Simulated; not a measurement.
# Ni2Cr4S8, a composed functional: a self-consistent calculation at fixed positions

Program: an electronic-structure code (development build), plane waves with its own PAW datasets. The cell is a known structure type with other elements put in, at an estimated volume. It was generated, and needn't be a real material.

## Input

Lengths are in Å, energies in eV and positions fractional. Keys for the starting density, mixing and convergence are left out.

```yaml
crystal:
  lattice:
    - [0.0, 4.99507229, 4.99507229]
    - [4.99507229, 0.0, 4.99507229]
    - [4.99507229, 4.99507229, 0.0]
  atoms:
    - { symbol: Ni, position: [0.0, 0.0, 0.0] }
    - { symbol: Ni, position: [0.25, 0.25, 0.25] }
    - { symbol: Cr, position: [0.625, 0.625, 0.625] }
    - { symbol: Cr, position: [0.125, 0.625, 0.625] }
    - { symbol: Cr, position: [0.625, 0.625, 0.125] }
    - { symbol: Cr, position: [0.625, 0.125, 0.625] }
    - { symbol: S, position: [0.375, 0.375, 0.375] }
    - { symbol: S, position: [0.375, 0.875, 0.875] }
    - { symbol: S, position: [0.375, 0.375, 0.875] }
    - { symbol: S, position: [0.875, 0.375, 0.875] }
    - { symbol: S, position: [0.875, 0.375, 0.375] }
    - { symbol: S, position: [0.875, 0.875, 0.875] }
    - { symbol: S, position: [0.375, 0.875, 0.375] }
    - { symbol: S, position: [0.875, 0.875, 0.375] }
kpoints:
  mp_grid: { grid: [3, 3, 3], shift: [0.0, 0.0, 0.0] }
magnetization:
  spin_polarized: false
scf:
  occupations: { method: fermi_dirac }
  lower_state_search: "off"
hamiltonian:
  pseudopotentials: { kind: paw }
  xc: { exchange: r2scan, correlation: pbe }
basis:
  ecutwfc: 500
```

## Result

- Free energy: -32469.8519 eV per cell, -2319.2751 eV per atom (its zero depends on the PAW datasets)
- Energy extrapolated to zero smearing: -32469.5607 eV per cell
- Valence electrons: 140
- k-points at the start of the run: 4
- Spin: not polarised

Electrons near each atom are the smooth valence density's integral over a sphere (radii in Å: Ni 1.38, Cr 1.40, S 1.32). The spheres may overlap, only waves up to 11 Å⁻¹ are summed, and the values aren't ionic charges.

| Atom | Electrons |
|---|---|
| Ni 1 | 18.12 |
| Ni 2 | 18.12 |
| Cr 3 | 13.11 |
| Cr 4 | 13.11 |
| Cr 5 | 13.11 |
| Cr 6 | 13.11 |
| S 7 | 5.42 |
| S 8 | 5.42 |
| S 9 | 5.42 |
| S 10 | 5.42 |
| S 11 | 5.42 |
| S 12 | 5.42 |
| S 13 | 5.42 |
| S 14 | 5.42 |

Long-wave Fourier components of the smooth valence density, as the integral over the cell of the density times exp(-iG·r), in electrons:

| h k l | d, Å | Re | Im |
|---|---|---|---|
| 0 0 1 | 5.768 | -0.83 | 0.83 |
| 0 1 0 | 5.768 | -0.83 | 0.83 |
| 1 0 0 | 5.768 | -0.83 | 0.83 |
| 1 1 1 | 5.768 | -0.83 | -0.83 |
| 0 1 -1 | 3.532 | 29.0 | 0.00 |
| 1 0 -1 | 3.532 | 29.0 | 0.00 |
| 1 1 2 | 3.532 | 29.0 | 0.00 |
| 1 -1 0 | 3.532 | 29.0 | 0.00 |
| 1 2 1 | 3.532 | 29.0 | 0.00 |
| 2 1 1 | 3.532 | 29.0 | 0.00 |
| 0 1 2 | 3.012 | 26.7 | 26.7 |
| 0 2 1 | 3.012 | 26.7 | 26.7 |
| 1 0 2 | 3.012 | 26.7 | 26.7 |
| 1 1 -1 | 3.012 | 26.7 | -26.7 |

This state isn't known to be the ground state. Spin polarisation was switched off, and a magnetic state may lie much lower.
